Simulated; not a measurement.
# SnMoO3, r2SCANh: a self-consistent calculation at fixed positions

Program: an electronic-structure code (development build), plane waves with its own PAW datasets. The cell is a known structure type with other elements put in, at an estimated volume. It was generated, and needn't be a real material.

## Input

Lengths are in Å, energies in eV and positions fractional. Keys for the starting density, mixing and convergence are left out.

```yaml
crystal:
  lattice:
    - [3.87585, 0.0, 0.0]
    - [0.0, 3.87585, 0.0]
    - [0.0, 0.0, 3.87585]
  atoms:
    - { symbol: Sn, position: [0.0, 0.0, 0.0] }
    - { symbol: Mo, position: [0.5, 0.5, 0.5], spin: 2.0 }
    - { symbol: O, position: [0.0, 0.5, 0.5] }
    - { symbol: O, position: [0.5, 0.0, 0.5] }
    - { symbol: O, position: [0.5, 0.5, 0.0] }
kpoints:
  mp_grid: { grid: [5, 5, 5], shift: [0, 0, 0] }
magnetization:
  spin_polarized: true
scf:
  occupations: { method: gaussian, width: 0.0619 }
hamiltonian:
  pseudopotentials: { kind: paw }
  xc: r2scanh
basis:
  ecutwfc: 500
```

## Result

- Free energy: -12710.1279 eV per cell, -2542.0256 eV per atom (its zero depends on the PAW datasets)
- Energy extrapolated to zero smearing: -12710.1278 eV per cell
- Valence electrons: 46
- k-points at the start of the run: 10
- Spin: collinear
- Total spin moment of the cell: about 0.1 μB

Electrons near each atom are the smooth valence density's integral over a sphere (radii in Å: Sn 1.40, Mo 1.40, O 0.95). The spheres may overlap, only waves up to 11 Å⁻¹ are summed, and the values aren't ionic charges. The spin moments are the program's own, from other spheres that don't overlap.

| Atom | Electrons | Spin moment, μB |
|---|---|---|
| Sn 1 | 11.91 | 0.00 |
| Mo 2 | 13.80 | 0.08 |
| O 3 | 5.83 | 0.01 |
| O 4 | 5.83 | 0.01 |
| O 5 | 5.83 | 0.01 |

Long-wave Fourier components of the smooth valence density, as its integral over the cell times exp(-iG·r), in electrons:

| h k l | d, Å | Re | Im |
|---|---|---|---|
| 0 0 1 | 3.876 | -4.84 | 0.00 |
| 0 1 0 | 3.876 | -4.84 | 0.00 |
| 1 0 0 | 3.876 | -4.84 | 0.00 |
| 0 1 1 | 2.741 | 10.1 | 0.00 |
| 0 1 -1 | 2.741 | 10.1 | 0.00 |
| 1 0 1 | 2.741 | 10.1 | 0.00 |
| 1 0 -1 | 2.741 | 10.1 | 0.00 |
| 1 1 0 | 2.741 | 10.1 | 0.00 |
| 1 -1 0 | 2.741 | 10.1 | 0.00 |
| 1 1 1 | 2.238 | 11.3 | 0.00 |
| 1 1 -1 | 2.238 | 11.3 | 0.00 |
| 1 -1 1 | 2.238 | 11.3 | 0.00 |
| 1 -1 -1 | 2.238 | 11.3 | 0.00 |
| 0 0 2 | 1.938 | 17.9 | 0.00 |

This state isn't known to be the ground state.
